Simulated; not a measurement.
# Ba2Au2Sb2, PBE0: a self-consistent calculation at fixed positions

Program: an electronic-structure code (development build), plane waves with its own PAW datasets. The cell matches entry 2200818 of the Crystallography Open Database, at 1.048 times its volume per atom.

## Input

Lengths are in Å, energies in eV and positions fractional. Keys for the starting density, mixing and convergence are left out.

```yaml
crystal:
  lattice:
    - [2.410742, 4.175525, 0.0]
    - [-2.410742, 4.175525, 0.0]
    - [0.0, 0.0, 9.455335]
  atoms:
    - { symbol: Ba, position: [0.0, 0.0, 0.0] }
    - { symbol: Ba, position: [0.0, 0.0, 0.5] }
    - { symbol: Au, position: [0.3333, 0.3334, 0.25] }
    - { symbol: Au, position: [0.6666, 0.6667, 0.75] }
    - { symbol: Sb, position: [0.3333, 0.3334, 0.75] }
    - { symbol: Sb, position: [0.6666, 0.6667, 0.25] }
kpoints:
  mp_grid: { grid: [3, 3, 1], shift: [0, 0, 0] }
magnetization:
  spin_polarized: false
scf:
  occupations: { method: fermi_dirac }
hamiltonian:
  pseudopotentials: { kind: paw }
  xc: pbe0
basis:
  ecutwfc: 420
```

## Result

The hybrid ran on the mesh above. Its free energy and density were then corrected to a 4×4×2 mesh, by adding the change that a PBE run showed between the two meshes.

- Free energy: -51187.2324 eV per cell, -8531.2054 eV per atom (its zero depends on the PAW datasets)
- Valence electrons: 88
- k-points at the start of the run: 4
- Spin: not polarised

Electrons near each atom are the smooth valence density's integral over a sphere (radii in Å: Ba 1.40, Au 1.40, Sb 1.40). The spheres may overlap, only waves up to 11 Å⁻¹ are summed, and the values aren't ionic charges.

| Atom | Electrons |
|---|---|
| Ba 1 | 7.33 |
| Ba 2 | 7.33 |
| Au 3 | 17.88 |
| Au 4 | 17.88 |
| Sb 5 | 13.17 |
| Sb 6 | 13.17 |

Long-wave Fourier components of the smooth valence density, as its integral over the cell times exp(-iG·r), in electrons:

| h k l | d, Å | Re | Im |
|---|---|---|---|
| 0 0 2 | 4.728 | -42.5 | 0.00 |
| 0 1 0 | 4.176 | -15.1 | 0.01 |
| 1 0 0 | 4.176 | -15.1 | -0.01 |
| 1 1 0 | 4.176 | -15.1 | 0.00 |
| 0 1 1 | 3.820 | -5.83 | 0.00 |
| 0 1 -1 | 3.820 | 5.83 | 0.00 |
| 1 0 1 | 3.820 | -5.83 | 0.00 |
| 1 0 -1 | 3.820 | 5.83 | 0.00 |
| 1 1 1 | 3.820 | 5.83 | 0.00 |
| 1 1 -1 | 3.820 | -5.83 | 0.00 |
| 0 1 2 | 3.130 | 28.7 | -0.01 |
| 0 1 -2 | 3.130 | 28.7 | -0.01 |
| 1 0 2 | 3.130 | 28.7 | 0.01 |
| 1 0 -2 | 3.130 | 28.7 | 0.01 |

This state isn't known to be the ground state.
